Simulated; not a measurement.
# V2O4Li2, r2SCAN: a self-consistent calculation at fixed positions

Program: an electronic-structure code (development build), plane waves with its own PAW datasets. The cell is strained, with displaced atoms. It was generated, and needn't be a real material.

## Input

Lengths are in Å, energies in eV and positions fractional. Keys for the starting density, mixing and convergence are left out.

```yaml
crystal:
  lattice:
    - [4.221464, 2.417895, -0.080116]
    - [-1.420623, 2.441224, -0.050205]
    - [-1.439846, 0.702027, 4.849541]
  atoms:
    - { symbol: V, position: [0.254491, 0.228263, 0.51192] }
    - { symbol: V, position: [0.747748, 0.694996, 0.522107] }
    - { symbol: O, position: [0.108186, 0.599322, 0.736784] }
    - { symbol: O, position: [0.662591, 0.125549, 0.754522] }
    - { symbol: O, position: [0.412994, 0.808341, 0.284394] }
    - { symbol: O, position: [0.87873, 0.382752, 0.268258] }
    - { symbol: Li, position: [0.994086, 0.847216, 0.988302] }
    - { symbol: Li, position: [0.433851, 0.580447, 0.95582] }
kpoints:
  mp_grid: { grid: [4, 7, 4], shift: [0.5, 0.5, 0.5] }
magnetization:
  spin_polarized: false
scf:
  occupations: { method: fermi_dirac, width: 0.0108 }
  lower_state_search: "off"
hamiltonian:
  pseudopotentials: { kind: paw }
  xc: r2scan
basis:
  ecutwfc: 500
```

## Result

- Free energy: -8526.1501 eV per cell, -1065.7688 eV per atom (its zero depends on the PAW datasets)
- Energy extrapolated to zero smearing: -8526.1495 eV per cell
- Valence electrons: 56
- k-points at the start of the run: 56
- Spin: not polarised

Electrons near each atom are the smooth valence density's integral over a sphere (radii in Å: V 1.40, O 0.95, Li 1.40). The spheres may overlap, only waves up to 11 Å⁻¹ are summed, and the values aren't ionic charges.

| Atom | Electrons |
|---|---|
| V 1 | 13.01 |
| V 2 | 13.85 |
| O 3 | 5.91 |
| O 4 | 5.84 |
| O 5 | 5.83 |
| O 6 | 5.77 |
| Li 7 | 4.33 |
| Li 8 | 3.99 |

Long-wave Fourier components of the smooth valence density, as its integral over the cell times exp(-iG·r), in electrons:

| h k l | d, Å | Re | Im |
|---|---|---|---|
| 0 0 1 | 4.857 | -18.5 | 3.19 |
| 1 0 0 | 4.771 | 0.44 | 1.27 |
| 1 0 -1 | 3.796 | 1.37 | -1.50 |
| 1 0 1 | 3.112 | 0.19 | 1.29 |
| 0 1 0 | 2.737 | -4.22 | 2.56 |
| 0 1 1 | 2.685 | 2.22 | 2.50 |
| 0 0 2 | 2.429 | 1.87 | 0.22 |
| 1 1 0 | 2.419 | -10.6 | -2.08 |
| 1 -1 -1 | 2.410 | -11.3 | 1.87 |
| 2 0 0 | 2.385 | -10.0 | 1.62 |
| 1 0 -2 | 2.360 | -1.48 | -0.52 |
| 1 -1 0 | 2.332 | 1.13 | -0.07 |
| 2 0 -1 | 2.330 | 2.24 | 3.96 |
| 1 1 1 | 2.276 | 1.42 | 3.96 |

This state isn't known to be the ground state.
